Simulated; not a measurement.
# Sb2Te2Se, a composed functional: a self-consistent calculation at fixed positions

Program: an electronic-structure code (development build), plane waves with its own PAW datasets. The cell is strained, with displaced atoms. It was generated, and needn't be a real material.

## Input

Lengths are in Å, energies in eV and positions fractional. Keys for the starting density, mixing and convergence are left out.

```yaml
crystal:
  lattice:
    - [2.167478, 3.721568, -0.002]
    - [-2.137954, 3.704522, -0.003591]
    - [-0.006049, -2.483055, 10.25479]
  atoms:
    - { symbol: Sb, position: [0.384303, 0.397597, 0.186617] }
    - { symbol: Sb, position: [0.623708, 0.57338, 0.806594] }
    - { symbol: Te, position: [0.785843, 0.738582, 0.3533] }
    - { symbol: Te, position: [0.217331, 0.210089, 0.645089] }
    - { symbol: Se, position: [0.003168, 0.002042, 0.996235] }
kpoints:
  mp_grid: { grid: [3, 3, 1], shift: [0, 0, 0] }
magnetization:
  spin_polarized: false
scf:
  occupations: { method: fermi_dirac, width: 0.0104 }
hamiltonian:
  pseudopotentials: { kind: paw }
  xc: { preset: r2scan0, exx: 0.095 }
basis:
  ecutwfc: 500
```

## Result

The hybrid ran on the mesh above. Its free energy and density were then corrected to a 5×5×2 mesh, by adding the change that an r2SCAN run showed between the two meshes.

- Free energy: -32466.2520 eV per cell, -6493.2504 eV per atom (its zero depends on the PAW datasets)
- Valence electrons: 78
- k-points at the start of the run: 5
- Spin: not polarised

Electrons near each atom are the smooth valence density's integral over a sphere (radii in Å: Sb 1.40, Te 1.40, Se 1.40). The spheres may overlap, only waves up to 11 Å⁻¹ are summed, and the values aren't ionic charges.

| Atom | Electrons |
|---|---|
| Sb 1 | 12.81 |
| Sb 2 | 12.83 |
| Te 3 | 14.04 |
| Te 4 | 14.05 |
| Se 5 | 14.87 |

Long-wave Fourier components of the smooth valence density, as the integral over the cell of the density times exp(-iG·r), in electrons:

| h k l | d, Å | Re | Im |
|---|---|---|---|
| 0 0 1 | 10.253 | 7.40 | 0.49 |
| 0 0 2 | 5.127 | -10.3 | -0.14 |
| 1 0 0 | 3.710 | 2.03 | 0.08 |
| 1 1 -1 | 3.687 | 3.35 | -0.33 |
| 0 1 0 | 3.684 | -3.07 | -1.42 |
| 1 0 -1 | 3.632 | -0.21 | -0.57 |
| 0 1 -1 | 3.609 | -2.43 | -3.03 |
| 1 1 0 | 3.608 | -3.07 | -3.16 |
| 0 0 3 | 3.418 | 13.5 | 0.01 |
| 1 0 1 | 3.361 | 7.64 | 0.05 |
| 1 1 -2 | 3.346 | 6.26 | 0.24 |
| 0 1 1 | 3.341 | 11.3 | 0.91 |
| 1 0 -2 | 3.194 | 47.2 | -2.35 |
| 0 1 -2 | 3.180 | 47.5 | 2.97 |

This state isn't known to be the ground state.
